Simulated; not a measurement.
# Mg2Na2O5CB2, r2SCAN: a self-consistent calculation at fixed positions

Program: an electronic-structure code (development build), plane waves with its own PAW datasets. The cell is a crystal's, with a point defect. It was generated, and needn't be a real material.

## Input

Lengths are in Å, energies in eV and positions fractional. Keys for the starting density, mixing and convergence are left out.

```yaml
crystal:
  lattice:
    - [4.929217, 0.021223, 0.001011]
    - [2.44598, -4.438702, 0.057333]
    - [0.914414, 0.074316, -5.332473]
  atoms:
    - { symbol: Mg, position: [0.016344, 0.971084, 0.994504] }
    - { symbol: Mg, position: [0.965243, 0.001667, 0.522451] }
    - { symbol: Na, position: [0.335077, 0.328335, 0.756078] }
    - { symbol: Na, position: [0.675884, 0.666985, 0.250516] }
    - { symbol: O, position: [0.801456, 0.826334, 0.811894] }
    - { symbol: O, position: [0.369416, 0.828733, 0.706456] }
    - { symbol: O, position: [0.187661, 0.171076, 0.211724] }
    - { symbol: O, position: [0.636292, 0.178094, 0.278916] }
    - { symbol: C, position: [0.813707, 0.363018, 0.742804] }
    - { symbol: O, position: [0.166633, 0.653901, 0.25261] }
    - { symbol: B, position: [0.673631, 0.672444, 0.758881] }
    - { symbol: B, position: [0.341816, 0.324796, 0.244557] }
kpoints:
  mp_grid: { grid: [4, 4, 4], shift: [0.5, 0.0, 0.5] }
magnetization:
  spin_polarized: false
scf:
  occupations: { method: fermi_dirac }
  lower_state_search: "off"
hamiltonian:
  pseudopotentials: { kind: paw }
  xc: r2scan
basis:
  ecutwfc: 500
```

## Result

- Free energy: -10245.6719 eV per cell, -853.8060 eV per atom (its zero depends on the PAW datasets)
- Energy extrapolated to zero smearing: -10245.6328 eV per cell
- Valence electrons: 78
- k-points at the start of the run: 32
- Spin: not polarised

Electrons near each atom are the smooth valence density's integral over a sphere (radii in Å: Mg 1.40, Na 1.40, O 0.95, C 1.06, B 1.15). The spheres may overlap, only waves up to 11 Å⁻¹ are summed, and the values aren't ionic charges.

| Atom | Electrons |
|---|---|
| Mg 1 | 9.96 |
| Mg 2 | 9.82 |
| Na 3 | 8.38 |
| Na 4 | 8.39 |
| O 5 | 6.05 |
| O 6 | 5.90 |
| O 7 | 5.94 |
| O 8 | 5.99 |
| C 9 | 4.01 |
| O 10 | 5.89 |
| B 11 | 5.64 |
| B 12 | 5.39 |

Long-wave Fourier components of the smooth valence density, as its integral over the cell times exp(-iG·r), in electrons:

| h k l | d, Å | Re | Im |
|---|---|---|---|
| 0 0 1 | 5.331 | 1.25 | -1.11 |
| 0 1 0 | 4.448 | 11.9 | 3.20 |
| 1 0 0 | 4.271 | 7.56 | 0.04 |
| 1 1 0 | 4.257 | 6.57 | 3.83 |
| 1 0 1 | 3.630 | 3.37 | -2.46 |
| 1 1 1 | 3.571 | -3.52 | 0.32 |
| 0 1 -1 | 3.460 | 1.29 | -0.94 |
| 0 1 1 | 3.373 | -0.55 | 3.93 |
| 1 1 -1 | 3.127 | -1.61 | 0.14 |
| 1 0 -1 | 3.099 | 0.83 | -0.84 |
| 0 0 2 | 2.666 | -22.0 | -0.56 |
| 1 -1 0 | 2.536 | 20.9 | -1.30 |
| 1 2 0 | 2.527 | 21.0 | 1.92 |
| 1 0 2 | 2.445 | 13.0 | 1.22 |

This state isn't known to be the ground state.
